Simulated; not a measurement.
# Tb2Li2S4, r2SCAN: a self-consistent calculation at fixed positions

Program: an electronic-structure code (development build), plane waves with its own PAW datasets. The cell is a known structure type with other elements put in, at an estimated volume. It was generated, and needn't be a real material.

## Input

Lengths are in Å, energies in eV and positions fractional. Keys for the starting density, mixing and convergence are left out.

```yaml
crystal:
  lattice:
    - [1.92254713, 3.32995177, 0.0]
    - [5.7676414, -3.32995177, 0.0]
    - [-1.92254713, 1.10998426, 6.42952237]
  atoms:
    - { symbol: Tb, position: [0.0, 0.5, 0.5], spin: 6.0 }
    - { symbol: Tb, position: [0.5, 0.0, 0.5], spin: -6.0 }
    - { symbol: Li, position: [0.0, 0.0, 0.0], spin: 0.0 }
    - { symbol: Li, position: [0.5, 0.5, 0.0], spin: 0.0 }
    - { symbol: S, position: [0.0, 0.2426, 0.7278], spin: 0.0 }
    - { symbol: S, position: [0.5, 0.7426, 0.7278], spin: 0.0 }
    - { symbol: S, position: [0.0, 0.7574, 0.2722], spin: 0.0 }
    - { symbol: S, position: [0.5, 0.2574, 0.2722], spin: 0.0 }
kpoints:
  mp_grid: { grid: [5, 3, 3], shift: [0.0, 0.5, 0.5] }
magnetization:
  spin_polarized: true
scf:
  occupations: { method: fermi_dirac, width: 0.0259 }
hamiltonian:
  pseudopotentials: { kind: paw }
  xc: r2scan
basis:
  ecutwfc: 500
```

## Result

- Free energy: -23963.8197 eV per cell, -2995.4775 eV per atom (its zero depends on the PAW datasets)
- Energy extrapolated to zero smearing: -23963.8197 eV per cell
- Valence electrons: 68
- k-points at the start of the run: 15
- Spin: collinear
- Total spin moment of the cell: about 0.0 μB

Electrons near each atom are the smooth valence density's integral over a sphere (radii in Å: Tb 1.40, Li 1.40, S 1.32). The spheres may overlap, only waves up to 11 Å⁻¹ are summed, and the values aren't ionic charges. The spin moments are the program's own, from other spheres that don't overlap.

| Atom | Electrons | Spin moment, μB |
|---|---|---|
| Tb 1 | 16.83 | 5.92 |
| Tb 2 | 16.83 | -5.92 |
| Li 3 | 2.39 | 0.00 |
| Li 4 | 2.39 | 0.00 |
| S 5 | 5.49 | 0.00 |
| S 6 | 5.49 | 0.00 |
| S 7 | 5.49 | 0.00 |
| S 8 | 5.49 | 0.00 |

Long-wave Fourier components of the smooth valence density, as its integral over the cell times exp(-iG·r), in electrons:

| h k l | d, Å | Re | Im |
|---|---|---|---|
| 0 0 1 | 6.429 | -30.9 | 0.00 |
| 1 1 0 | 3.281 | -20.2 | 0.00 |
| 1 -1 0 | 3.281 | -20.2 | 0.00 |
| 0 2 -1 | 3.281 | -20.2 | 0.00 |
| 0 0 2 | 3.215 | 16.4 | 0.00 |
| 1 1 -1 | 3.148 | 15.9 | 0.00 |
| 1 -1 1 | 3.148 | 15.9 | 0.00 |
| 0 2 0 | 3.148 | 15.9 | 0.00 |
| 1 1 1 | 2.740 | 33.7 | 0.00 |
| 1 -1 -1 | 2.740 | 33.7 | 0.00 |
| 0 2 -2 | 2.740 | 33.7 | 0.00 |
| 1 1 -2 | 2.521 | -14.7 | 0.00 |
| 1 -1 2 | 2.521 | -14.7 | 0.00 |
| 0 2 1 | 2.521 | -14.7 | 0.00 |

This state isn't known to be the ground state. An open f shell has many self-consistent states, and a run often ends in a higher one.
